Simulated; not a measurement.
# Mg4Zn8, PBE: a self-consistent calculation at fixed positions

Program: an electronic-structure code (development build), plane waves with its own PAW datasets. The cell is strained, with displaced atoms. It was generated, and needn't be a real material.

## Input

Lengths are in Å, energies in eV and positions fractional. Keys for the starting density, mixing and convergence are left out.

```yaml
crystal:
  lattice:
    - [2.485614, 4.329414, -0.055068]
    - [-2.637488, 4.417098, 0.042945]
    - [-0.161388, -0.011525, 8.129443]
  atoms:
    - { symbol: Mg, position: [0.422112, 0.301024, 0.073492] }
    - { symbol: Mg, position: [0.630894, 0.69906, 0.562695] }
    - { symbol: Mg, position: [0.303995, 0.328118, 0.439579] }
    - { symbol: Mg, position: [0.661193, 0.640091, 0.9247] }
    - { symbol: Zn, position: [0.964427, 0.00466, 0.994696] }
    - { symbol: Zn, position: [0.994324, 0.02491, 0.501882] }
    - { symbol: Zn, position: [0.32534, 0.822532, 0.270967] }
    - { symbol: Zn, position: [0.181292, 0.209497, 0.776213] }
    - { symbol: Zn, position: [0.804958, 0.329438, 0.26429] }
    - { symbol: Zn, position: [0.686095, 0.132792, 0.743027] }
    - { symbol: Zn, position: [0.834813, 0.799852, 0.294457] }
    - { symbol: Zn, position: [0.104895, 0.662771, 0.763868] }
kpoints:
  mp_grid: { grid: [4, 4, 3], shift: [0.0, 0.0, 0.0] }
magnetization:
  spin_polarized: false
scf:
  occupations: { method: fermi_dirac }
  lower_state_search: "off"
hamiltonian:
  pseudopotentials: { kind: paw }
  xc: pbe
basis:
  ecutwfc: 420
```

## Result

- Free energy: -34246.4662 eV per cell, -2853.8722 eV per atom (its zero depends on the PAW datasets)
- Energy extrapolated to zero smearing: -34246.4064 eV per cell
- Valence electrons: 136
- k-points at the start of the run: 26
- Spin: not polarised

Electrons near each atom are the smooth valence density's integral over a sphere (radii in Å: Mg 1.40, Zn 1.40). The spheres may overlap, only waves up to 11 Å⁻¹ are summed, and the values aren't ionic charges.

| Atom | Electrons |
|---|---|
| Mg 1 | 9.08 |
| Mg 2 | 9.12 |
| Mg 3 | 9.03 |
| Mg 4 | 9.01 |
| Zn 5 | 11.54 |
| Zn 6 | 11.68 |
| Zn 7 | 11.59 |
| Zn 8 | 11.65 |
| Zn 9 | 11.63 |
| Zn 10 | 11.68 |
| Zn 11 | 11.58 |
| Zn 12 | 11.72 |

Long-wave Fourier components of the smooth valence density, as its integral over the cell times exp(-iG·r), in electrons:

| h k l | d, Å | Re | Im |
|---|---|---|---|
| 0 0 1 | 8.125 | -3.91 | 1.10 |
| 0 1 0 | 4.485 | 12.4 | -1.62 |
| 1 1 0 | 4.371 | 9.75 | 4.57 |
| 1 0 0 | 4.352 | 11.8 | 7.07 |
| 0 0 2 | 4.062 | -15.2 | 13.8 |
| 0 1 1 | 3.981 | 3.35 | -2.90 |
| 1 0 -1 | 3.893 | -6.67 | -3.00 |
| 0 1 -1 | 3.874 | -7.56 | -5.00 |
| 1 1 -1 | 3.856 | 12.4 | 11.2 |
| 1 1 1 | 3.843 | -4.24 | -4.35 |
| 1 0 1 | 3.781 | 1.89 | 6.40 |
| 0 1 2 | 3.060 | -1.11 | -3.42 |
| 1 0 -2 | 3.023 | -5.17 | -8.16 |
| 1 1 -2 | 2.981 | 1.50 | 1.16 |

This state isn't known to be the ground state.
